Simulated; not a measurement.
# Cu2Ag2S2, PBE +U: a self-consistent calculation at fixed positions

Program: an electronic-structure code (development build), plane waves with its own PAW datasets. The cell is a known structure type with other elements put in, then strained and with its atoms displaced. It was generated, and needn't be a real material.

## Input

Lengths are in Å, energies in eV and positions fractional. Keys for the starting density, mixing and convergence are left out.

```yaml
crystal:
  lattice:
    - [3.996447, 0.021034, -0.05784]
    - [0.020855, 3.940531, 0.071399]
    - [-0.088909, 0.110695, 6.077521]
  atoms:
    - { symbol: Cu, position: [0.259058, 0.693063, 0.102217], spin: 1, spin_axis: [0.70407, 0.29233, -0.64717] }
    - { symbol: Cu, position: [0.749196, 0.277101, 0.896556], spin: 1, spin_axis: [0.09801, -0.97628, 0.19305] }
    - { symbol: Ag, position: [0.228786, 0.265383, 0.459184] }
    - { symbol: Ag, position: [0.72745, 0.772063, 0.591529] }
    - { symbol: S, position: [0.226998, 0.179907, 0.852555] }
    - { symbol: S, position: [0.710063, 0.724952, 0.116854] }
kpoints:
  mp_grid: { grid: [5, 5, 3], shift: [0.5, 0.0, 0.0] }
magnetization:
  noncollinear: true
  spin_orbit: false
scf:
  occupations: { method: fermi_dirac }
hamiltonian:
  pseudopotentials: { kind: paw }
  xc: pbe
  hubbard:
    sites: [{ species: Cu, l: d, u_eff: 6.51 }]
    projectors: all-electron-ortho-atomic
basis:
  ecutwfc: 420
```

## Result

- Free energy: -30231.0762 eV per cell, -5038.5127 eV per atom (its zero depends on the PAW datasets)
- Energy extrapolated to zero smearing: -30231.0579 eV per cell
- Valence electrons: 88
- k-points at the start of the run: 75
- Spin: spinor wavefunctions, with every site's spin moment under 0.01 μB

Electrons near each atom are the smooth valence density's integral over a sphere (radii in Å: Cu 1.40, Ag 1.40, S 1.32). The spheres may overlap, only waves up to 11 Å⁻¹ are summed, and the values aren't ionic charges.

| Atom | Electrons |
|---|---|
| Cu 1 | 19.46 |
| Cu 2 | 19.40 |
| Ag 3 | 18.03 |
| Ag 4 | 17.97 |
| S 5 | 5.83 |
| S 6 | 6.10 |

Eigenvalues of the Hubbard occupation matrices (spin and orbital together):

- Cu 1 3d: 0.94 0.94 0.98 0.98 0.99 0.99 0.99 0.99 1.00 1.00
- Cu 2 3d: 0.95 0.95 0.98 0.98 0.99 0.99 0.99 0.99 0.99 0.99

Long-wave Fourier components of the smooth valence density, as the integral over the cell of the density times exp(-iG·r), in electrons:

| h k l | d, Å | Re | Im |
|---|---|---|---|
| 0 0 1 | 6.073 | 4.08 | 5.68 |
| 1 0 0 | 3.995 | -1.54 | -0.02 |
| 0 1 0 | 3.938 | -6.77 | -0.52 |
| 1 0 -1 | 3.384 | 23.4 | 2.21 |
| 0 1 1 | 3.361 | 5.06 | 6.23 |
| 1 0 1 | 3.293 | -25.6 | 1.94 |
| 0 1 -1 | 3.251 | -17.2 | -2.49 |
| 0 0 2 | 3.036 | 23.8 | -5.43 |
| 1 1 0 | 2.821 | -0.59 | -0.86 |
| 1 -1 0 | 2.789 | 0.74 | 8.82 |
| 1 -1 -1 | 2.580 | -41.8 | -5.37 |
| 1 1 1 | 2.563 | 42.7 | -2.40 |
| 1 1 -1 | 2.553 | 34.6 | 3.63 |
| 1 -1 1 | 2.491 | -32.5 | -0.07 |

This state isn't known to be the ground state.
